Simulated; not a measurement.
# F6YCs2Na, PBE: a self-consistent calculation at fixed positions

Program: an electronic-structure code (development build), plane waves with its own PAW datasets. The cell is strained, with displaced atoms. It was generated, and needn't be a real material.

## Input

Lengths are in Å, energies in eV and positions fractional. Keys for the starting density, mixing and convergence are left out.

```yaml
crystal:
  lattice:
    - [-0.001285, 4.545916, 4.541393]
    - [4.541092, 0.000118, 4.539989]
    - [4.542582, 4.546003, -0.001372]
  atoms:
    - { symbol: F, position: [0.772887, 0.214265, 0.261109] }
    - { symbol: F, position: [0.240942, 0.759255, 0.24148] }
    - { symbol: F, position: [0.245072, 0.740939, 0.763978] }
    - { symbol: F, position: [0.735393, 0.263213, 0.775577] }
    - { symbol: F, position: [0.251024, 0.26148, 0.744586] }
    - { symbol: F, position: [0.754917, 0.742276, 0.264721] }
    - { symbol: "Y", position: [0.010307, 0.975452, 0.019942] }
    - { symbol: Cs, position: [0.248706, 0.254262, 0.254108] }
    - { symbol: Cs, position: [0.753314, 0.745116, 0.749537] }
    - { symbol: Na, position: [0.495701, 0.503487, 0.481846] }
kpoints:
  mp_grid: { grid: [4, 4, 4], shift: [0.5, 0.0, 0.5] }
magnetization:
  spin_polarized: false
scf:
  occupations: { method: fermi_dirac }
  lower_state_search: "off"
hamiltonian:
  pseudopotentials: { kind: paw }
  xc: pbe
basis:
  ecutwfc: 420
```

## Result

- Free energy: -21543.0190 eV per cell, -2154.3019 eV per atom (its zero depends on the PAW datasets)
- Energy extrapolated to zero smearing: -21543.0190 eV per cell
- Valence electrons: 80
- k-points at the start of the run: 32
- Spin: not polarised

Electrons near each atom are the smooth valence density's integral over a sphere (radii in Å: F 0.96, Y 1.40, Cs 1.40, Na 1.40). The spheres may overlap, only waves up to 11 Å⁻¹ are summed, and the values aren't ionic charges.

| Atom | Electrons |
|---|---|
| F 1 | 6.71 |
| F 2 | 6.74 |
| F 3 | 6.70 |
| F 4 | 6.68 |
| F 5 | 6.69 |
| F 6 | 6.70 |
| Y 7 | 8.99 |
| Cs 8 | 6.70 |
| Cs 9 | 6.70 |
| Na 10 | 8.42 |

Long-wave Fourier components of the smooth valence density, as its integral over the cell times exp(-iG·r), in electrons:

| h k l | d, Å | Re | Im |
|---|---|---|---|
| 0 0 1 | 5.247 | 0.65 | -1.84 |
| 1 0 0 | 5.247 | 1.39 | -0.78 |
| 1 1 1 | 5.245 | 2.16 | -1.26 |
| 0 1 0 | 5.245 | -0.17 | 1.48 |
| 1 0 1 | 4.546 | 16.8 | -2.77 |
| 0 1 1 | 4.543 | 17.0 | -1.92 |
| 1 1 0 | 4.541 | 17.1 | 2.29 |
| 1 1 2 | 3.213 | 7.85 | 1.47 |
| 1 -1 0 | 3.213 | 8.18 | -0.47 |
| 2 1 1 | 3.213 | 7.77 | 0.31 |
| 0 1 -1 | 3.213 | 7.37 | 3.24 |
| 1 0 -1 | 3.213 | 7.68 | 0.89 |
| 1 2 1 | 3.211 | 7.79 | -0.99 |
| 1 0 2 | 2.741 | -5.86 | -2.78 |

This state isn't known to be the ground state.
